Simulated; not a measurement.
# Gd3Pd3Cd3, PBE: a self-consistent calculation at fixed positions

Program: an electronic-structure code (development build), plane waves with its own PAW datasets. The cell is strained, with displaced atoms. It was generated, and needn't be a real material.

## Input

Lengths are in Å, energies in eV and positions fractional. Keys for the starting density, mixing and convergence are left out.

```yaml
crystal:
  lattice:
    - [3.778393, 6.604974, -0.194554]
    - [-4.02117, 6.745142, -0.137876]
    - [-0.029287, -0.099174, 3.847114]
  atoms:
    - { symbol: Gd, position: [0.595096, 0.393089, 0.985689] }
    - { symbol: Gd, position: [0.406167, 0.007482, 0.007647] }
    - { symbol: Gd, position: [5.6e-05, 0.596603, 0.983639] }
    - { symbol: Pd, position: [0.995905, 0.995728, 0.987773] }
    - { symbol: Pd, position: [0.652598, 0.672987, 0.493586] }
    - { symbol: Pd, position: [0.32582, 0.333852, 0.500073] }
    - { symbol: Cd, position: [0.251546, 0.741362, 0.497094] }
    - { symbol: Cd, position: [0.746127, 0.001093, 0.499419] }
    - { symbol: Cd, position: [0.999151, 0.258433, 0.507462] }
kpoints:
  mp_grid: { grid: [3, 3, 5], shift: [0.5, 0.5, 0.5] }
magnetization:
  spin_polarized: false
scf:
  occupations: { method: fermi_dirac }
  lower_state_search: "off"
hamiltonian:
  pseudopotentials: { kind: paw }
  xc: pbe
basis:
  ecutwfc: 420
```

## Result

- Free energy: -73663.4087 eV per cell, -8184.8232 eV per atom (its zero depends on the PAW datasets)
- Energy extrapolated to zero smearing: -73662.0833 eV per cell
- Valence electrons: 168
- k-points at the start of the run: 23
- Spin: not polarised

Electrons near each atom are the smooth valence density's integral over a sphere (radii in Å: Gd 1.40, Pd 1.40, Cd 1.40). The spheres may overlap, only waves up to 11 Å⁻¹ are summed, and the values aren't ionic charges.

| Atom | Electrons |
|---|---|
| Gd 1 | 15.83 |
| Gd 2 | 15.83 |
| Gd 3 | 15.83 |
| Pd 4 | 17.36 |
| Pd 5 | 17.27 |
| Pd 6 | 17.33 |
| Cd 7 | 18.84 |
| Cd 8 | 18.89 |
| Cd 9 | 18.83 |

Long-wave Fourier components of the smooth valence density, as its integral over the cell times exp(-iG·r), in electrons:

| h k l | d, Å | Re | Im |
|---|---|---|---|
| 0 1 0 | 6.839 | 7.29 | -0.91 |
| 1 1 0 | 6.665 | 6.38 | 2.97 |
| 1 0 0 | 6.624 | 6.71 | -0.53 |
| 1 2 0 | 3.923 | 8.18 | 7.96 |
| 1 -1 0 | 3.897 | 7.53 | 7.75 |
| 0 0 1 | 3.843 | -22.6 | 2.72 |
| 2 1 0 | 3.801 | 9.43 | -2.61 |
| 0 2 0 | 3.420 | 3.07 | 0.37 |
| 1 1 -1 | 3.405 | 4.83 | 0.58 |
| 1 0 -1 | 3.382 | 4.99 | -1.55 |
| 0 1 -1 | 3.368 | 3.86 | 0.23 |
| 0 1 1 | 3.333 | 6.44 | -2.16 |
| 2 2 0 | 3.333 | 6.17 | 3.39 |
| 2 0 0 | 3.312 | 6.61 | -1.28 |

This state isn't known to be the ground state.
